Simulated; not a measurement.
# S2KCr, BLYP with spin-orbit coupling: a self-consistent calculation at fixed positions

Program: an electronic-structure code (development build), plane waves with its own PAW datasets. The cell matches entry 1538538 of the Crystallography Open Database, at 1.046 times its volume per atom.

## Input

Lengths are in Å, energies in eV and positions fractional. Keys for the starting density, mixing and convergence are left out.

```yaml
crystal:
  lattice:
    - [3.67314, 0.0, 0.0]
    - [-1.83657, 3.181032, 0.0]
    - [0.0, -2.120685, 7.160826]
  atoms:
    - { symbol: S, position: [0.276, 0.552, 0.828] }
    - { symbol: S, position: [0.724, 0.448, 0.172] }
    - { symbol: K, position: [0.5, 0.0, 0.5] }
    - { symbol: Cr, position: [0.0, 0.0, 0.0] }
kpoints:
  mp_grid: { grid: [6, 6, 3], shift: [0.0, 0.5, 0.5] }
magnetization:
  noncollinear: true
  spin_orbit: true
scf:
  occupations: { method: fermi_dirac }
hamiltonian:
  pseudopotentials: { kind: paw_fr }
  xc: blyp
basis:
  ecutwfc: 420
```

## Result

- Free energy: -6744.2468 eV per cell, -1686.0617 eV per atom (its zero depends on the PAW datasets)
- Energy extrapolated to zero smearing: -6744.1332 eV per cell
- Valence electrons: 35
- k-points at the start of the run: 108 (the crystal's symmetry wasn't imposed)
- Spin: spinor wavefunctions, with every site's spin moment under 0.01 μB

Electrons near each atom are the smooth valence density's integral over a sphere (radii in Å: S 1.32, K 1.40, Cr 1.40). The spheres may overlap, only waves up to 11 Å⁻¹ are summed, and the values aren't ionic charges.

| Atom | Electrons |
|---|---|
| S 1 | 5.39 |
| S 2 | 5.39 |
| K 3 | 7.87 |
| Cr 4 | 13.30 |

Long-wave Fourier components of the smooth valence density, as its integral over the cell times exp(-iG·r), in electrons:

| h k l | d, Å | Re | Im |
|---|---|---|---|
| 0 0 1 | 7.161 | 9.98 | 0.00 |
| 0 0 2 | 3.580 | 12.1 | 0.00 |
| 1 0 0 | 3.147 | 3.45 | 0.00 |
| 1 -1 0 | 3.147 | 3.45 | 0.00 |
| 0 1 -1 | 3.147 | 3.45 | 0.00 |
| 0 1 0 | 3.050 | 9.37 | 0.00 |
| 1 0 -1 | 3.050 | 9.37 | 0.00 |
| 1 -1 1 | 3.050 | 9.37 | 0.00 |
| 1 0 1 | 2.737 | 17.0 | 0.00 |
| 1 -1 -1 | 2.737 | 17.0 | 0.00 |
| 0 1 -2 | 2.737 | 17.0 | 0.00 |
| 0 1 1 | 2.557 | 1.29 | 0.00 |
| 1 0 -2 | 2.557 | 1.29 | 0.00 |
| 1 -1 2 | 2.557 | 1.29 | 0.00 |

A later search on this cell and these settings reached a state 316 meV per atom lower, so the state above isn't the ground state.
